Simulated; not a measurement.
# Cu4Yb2B2S8, r2SCAN: a self-consistent calculation at fixed positions

Program: an electronic-structure code (development build), plane waves with its own PAW datasets. The cell is a known structure type with other elements put in, at an estimated volume. It was generated, and needn't be a real material.

## Input

Lengths are in Å, energies in eV and positions fractional. Keys for the starting density, mixing and convergence are left out.

```yaml
crystal:
  lattice:
    - [7.402357, 0.0, 0.0]
    - [0.0, 6.369945, 0.0]
    - [0.0, 0.0, 6.110473]
  atoms:
    - { symbol: Cu, position: [0.24741, 0.17426, 0.33723] }
    - { symbol: Cu, position: [0.25259, 0.82574, 0.83723] }
    - { symbol: Cu, position: [0.75259, 0.17426, 0.33723] }
    - { symbol: Cu, position: [0.74741, 0.82574, 0.83723] }
    - { symbol: Yb, position: [0.0, 0.34747, 0.84124] }
    - { symbol: Yb, position: [0.5, 0.65253, 0.34124] }
    - { symbol: B, position: [0.0, 0.6743, 0.3451] }
    - { symbol: B, position: [0.5, 0.3257, 0.8451] }
    - { symbol: S, position: [0.0, 0.3611, 0.4632] }
    - { symbol: S, position: [0.5, 0.6389, 0.9632] }
    - { symbol: S, position: [0.0, 0.6784, 0.9961] }
    - { symbol: S, position: [0.5, 0.3216, 0.4961] }
    - { symbol: S, position: [0.26269, 0.1724, 0.9589] }
    - { symbol: S, position: [0.23731, 0.8276, 0.4589] }
    - { symbol: S, position: [0.73731, 0.1724, 0.9589] }
    - { symbol: S, position: [0.76269, 0.8276, 0.4589] }
kpoints:
  mp_grid: { grid: [3, 3, 3], shift: [0.5, 0.0, 0.5] }
magnetization:
  spin_polarized: false
scf:
  occupations: { method: fermi_dirac }
  lower_state_search: standard
hamiltonian:
  pseudopotentials: { kind: paw }
  xc: r2scan
basis:
  ecutwfc: 500
```

## Result

- Free energy: -61704.5150 eV per cell, -3856.5322 eV per atom (its zero depends on the PAW datasets)
- Energy extrapolated to zero smearing: -61704.2249 eV per cell
- Valence electrons: 178
- k-points at the start of the run: 8
- Spin: not polarised

Electrons near each atom are the smooth valence density's integral over a sphere (radii in Å: Cu 1.40, Yb 1.40, B 1.15, S 1.32). The spheres may overlap, only waves up to 11 Å⁻¹ are summed, and the values aren't ionic charges.

| Atom | Electrons |
|---|---|
| Cu 1 | 18.71 |
| Cu 2 | 18.71 |
| Cu 3 | 18.71 |
| Cu 4 | 18.71 |
| Yb 5 | 22.69 |
| Yb 6 | 22.69 |
| B 7 | 2.45 |
| B 8 | 2.45 |
| S 9 | 5.60 |
| S 10 | 5.60 |
| S 11 | 5.61 |
| S 12 | 5.61 |
| S 13 | 5.57 |
| S 14 | 5.57 |
| S 15 | 5.57 |
| S 16 | 5.57 |

Long-wave Fourier components of the smooth valence density, as its integral over the cell times exp(-iG·r), in electrons:

| h k l | d, Å | Re | Im |
|---|---|---|---|
| 0 1 0 | 6.370 | 4.04 | 0.00 |
| 1 1 0 | 4.828 | 0.00 | -27.9 |
| 1 -1 0 | 4.828 | 0.00 | 27.9 |
| 1 0 1 | 4.712 | 17.8 | 27.3 |
| 1 0 -1 | 4.712 | 17.8 | -27.3 |
| 0 1 1 | 4.410 | -18.4 | 10.9 |
| 0 1 -1 | 4.410 | 18.4 | 10.9 |
| 1 1 1 | 3.788 | -10.2 | -16.2 |
| 1 1 -1 | 3.788 | -10.2 | 16.2 |
| 1 -1 1 | 3.788 | -10.2 | -16.2 |
| 1 -1 -1 | 3.788 | -10.2 | 16.2 |
| 2 0 0 | 3.701 | -23.2 | 0.00 |
| 2 1 0 | 3.200 | -60.1 | 0.00 |
| 2 -1 0 | 3.200 | -60.1 | 0.00 |

This state isn't known to be the ground state.
